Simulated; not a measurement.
# Rh4Si4WCu2S4, r2SCAN: a self-consistent calculation at fixed positions

Program: an electronic-structure code (development build), plane waves with its own PAW datasets. The cell is a stack of two films. It was generated, and needn't be a real material.

## Input

Lengths are in Å, energies in eV and positions fractional. Keys for the starting density, mixing and convergence are left out.

```yaml
crystal:
  lattice:
    - [6.852046, 0.006804, -0.016938]
    - [1.912668, 4.717113, -0.007904]
    - [-0.022472, -0.006118, 9.06082]
  atoms:
    - { symbol: Rh, position: [0.056236, 0.746376, 0.145251] }
    - { symbol: Rh, position: [0.430494, 0.816229, 0.209284] }
    - { symbol: Rh, position: [0.081579, 0.240607, 0.331514] }
    - { symbol: Rh, position: [0.700748, 0.209837, 0.258075] }
    - { symbol: Si, position: [0.782058, 0.660188, 0.326853] }
    - { symbol: Si, position: [0.716576, 0.911886, 0.03889] }
    - { symbol: Si, position: [0.322119, 0.373565, 0.138651] }
    - { symbol: Si, position: [0.958493, 0.317528, 0.048296] }
    - { symbol: W, position: [0.207644, 0.355753, 0.836808] }
    - { symbol: Cu, position: [0.43997, 0.253915, 0.587762] }
    - { symbol: Cu, position: [0.192105, 0.873487, 0.854679] }
    - { symbol: S, position: [0.921121, 0.744904, 0.913576] }
    - { symbol: S, position: [0.742095, 0.864201, 0.490843] }
    - { symbol: S, position: [0.133391, 0.177645, 0.653728] }
    - { symbol: S, position: [0.475308, 0.462473, 0.775074] }
kpoints:
  mp_grid: { grid: [3, 4, 2], shift: [0.0, 0.5, 0.5] }
magnetization:
  spin_polarized: false
scf:
  occupations: { method: fermi_dirac }
  lower_state_search: "off"
hamiltonian:
  pseudopotentials: { kind: paw }
  xc: r2scan
basis:
  ecutwfc: 500
```

## Result

- Free energy: -55493.9004 eV per cell, -3699.5934 eV per atom (its zero depends on the PAW datasets)
- Energy extrapolated to zero smearing: -55493.7622 eV per cell
- Valence electrons: 160
- k-points at the start of the run: 12
- Spin: not polarised

Electrons near each atom are the smooth valence density's integral over a sphere (radii in Å: Rh 1.40, Si 1.40, W 1.40, Cu 1.40, S 1.32). The spheres may overlap, only waves up to 11 Å⁻¹ are summed, and the values aren't ionic charges.

| Atom | Electrons |
|---|---|
| Rh 1 | 16.78 |
| Rh 2 | 16.13 |
| Rh 3 | 16.17 |
| Rh 4 | 16.19 |
| Si 5 | 4.39 |
| Si 6 | 4.26 |
| Si 7 | 3.73 |
| Si 8 | 3.27 |
| W 9 | 13.17 |
| Cu 10 | 18.68 |
| Cu 11 | 18.86 |
| S 12 | 6.22 |
| S 13 | 5.70 |
| S 14 | 5.74 |
| S 15 | 5.71 |

Long-wave Fourier components of the smooth valence density, as its integral over the cell times exp(-iG·r), in electrons:

| h k l | d, Å | Re | Im |
|---|---|---|---|
| 0 0 1 | 9.061 | 11.7 | -18.4 |
| 1 0 0 | 6.347 | 6.08 | -32.5 |
| 1 0 -1 | 5.209 | -6.82 | -6.60 |
| 1 0 1 | 5.189 | 46.5 | -18.1 |
| 1 1 0 | 4.734 | 2.27 | 11.9 |
| 0 1 0 | 4.715 | 12.9 | -11.6 |
| 0 0 2 | 4.530 | -34.9 | 2.27 |
| 1 1 -1 | 4.203 | 27.7 | 2.81 |
| 1 1 1 | 4.188 | 4.00 | -6.00 |
| 0 1 -1 | 4.185 | -4.81 | 40.8 |
| 0 1 1 | 4.180 | 7.02 | 29.1 |
| 1 0 -2 | 3.695 | -7.65 | -14.4 |
| 1 0 2 | 3.680 | 8.62 | 32.2 |
| 1 1 -2 | 3.280 | -40.8 | 11.1 |

This state isn't known to be the ground state.
